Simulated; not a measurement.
# Ga2Ca2O2, a composed functional: a self-consistent calculation at fixed positions

Program: an electronic-structure code (development build), plane waves with its own PAW datasets. The cell is a known structure type with other elements put in, at an estimated volume. It was generated, and needn't be a real material.

## Input

Lengths are in Å, energies in eV and positions fractional. Keys for the starting density, mixing and convergence are left out.

```yaml
crystal:
  lattice:
    - [3.56072, 0.0, 0.0]
    - [0.0, 3.56072, 0.0]
    - [0.0, 0.0, 7.538353]
  atoms:
    - { symbol: Ga, position: [0.0, 0.5, 0.0839] }
    - { symbol: Ga, position: [0.5, 0.0, 0.9161] }
    - { symbol: Ca, position: [0.0, 0.5, 0.6503] }
    - { symbol: Ca, position: [0.5, 0.0, 0.3497] }
    - { symbol: O, position: [0.0, 0.5, 0.33] }
    - { symbol: O, position: [0.5, 0.0, 0.67] }
kpoints:
  mp_grid: { grid: [5, 5, 3], shift: [0.0, 0.0, 0.0] }
magnetization:
  spin_polarized: false
scf:
  occupations: { method: fermi_dirac }
  lower_state_search: "off"
hamiltonian:
  pseudopotentials: { kind: paw }
  xc: { exchange: rpbe, correlation: lyp }
basis:
  ecutwfc: 420
```

## Result

- Free energy: -12366.1324 eV per cell, -2061.0221 eV per atom (its zero depends on the PAW datasets)
- Energy extrapolated to zero smearing: -12366.0949 eV per cell
- Valence electrons: 58
- k-points at the start of the run: 12
- Spin: not polarised

Electrons near each atom are the smooth valence density's integral over a sphere (radii in Å: Ga 1.40, Ca 1.40, O 0.95). The spheres may overlap, only waves up to 11 Å⁻¹ are summed, and the values aren't ionic charges.

| Atom | Electrons |
|---|---|
| Ga 1 | 12.29 |
| Ga 2 | 12.29 |
| Ca 3 | 8.63 |
| Ca 4 | 8.63 |
| O 5 | 5.70 |
| O 6 | 5.70 |

Long-wave Fourier components of the smooth valence density, as its integral over the cell times exp(-iG·r), in electrons:

| h k l | d, Å | Re | Im |
|---|---|---|---|
| 0 0 1 | 7.538 | 5.13 | 0.00 |
| 0 0 2 | 3.769 | 0.74 | 0.00 |
| 0 1 1 | 3.220 | 0.00 | 7.99 |
| 0 1 -1 | 3.220 | 0.00 | -7.99 |
| 1 0 1 | 3.220 | 0.00 | -7.99 |
| 1 0 -1 | 3.220 | 0.00 | 7.99 |
| 0 1 2 | 2.588 | 0.00 | 16.8 |
| 0 1 -2 | 2.588 | 0.00 | -16.8 |
| 1 0 2 | 2.588 | 0.00 | -16.8 |
| 1 0 -2 | 2.588 | 0.00 | 16.8 |
| 1 1 0 | 2.518 | -34.0 | 0.00 |
| 1 -1 0 | 2.518 | -34.0 | 0.00 |
| 0 0 3 | 2.513 | 17.2 | 0.00 |
| 1 1 1 | 2.388 | -4.63 | 0.00 |

This state isn't known to be the ground state.
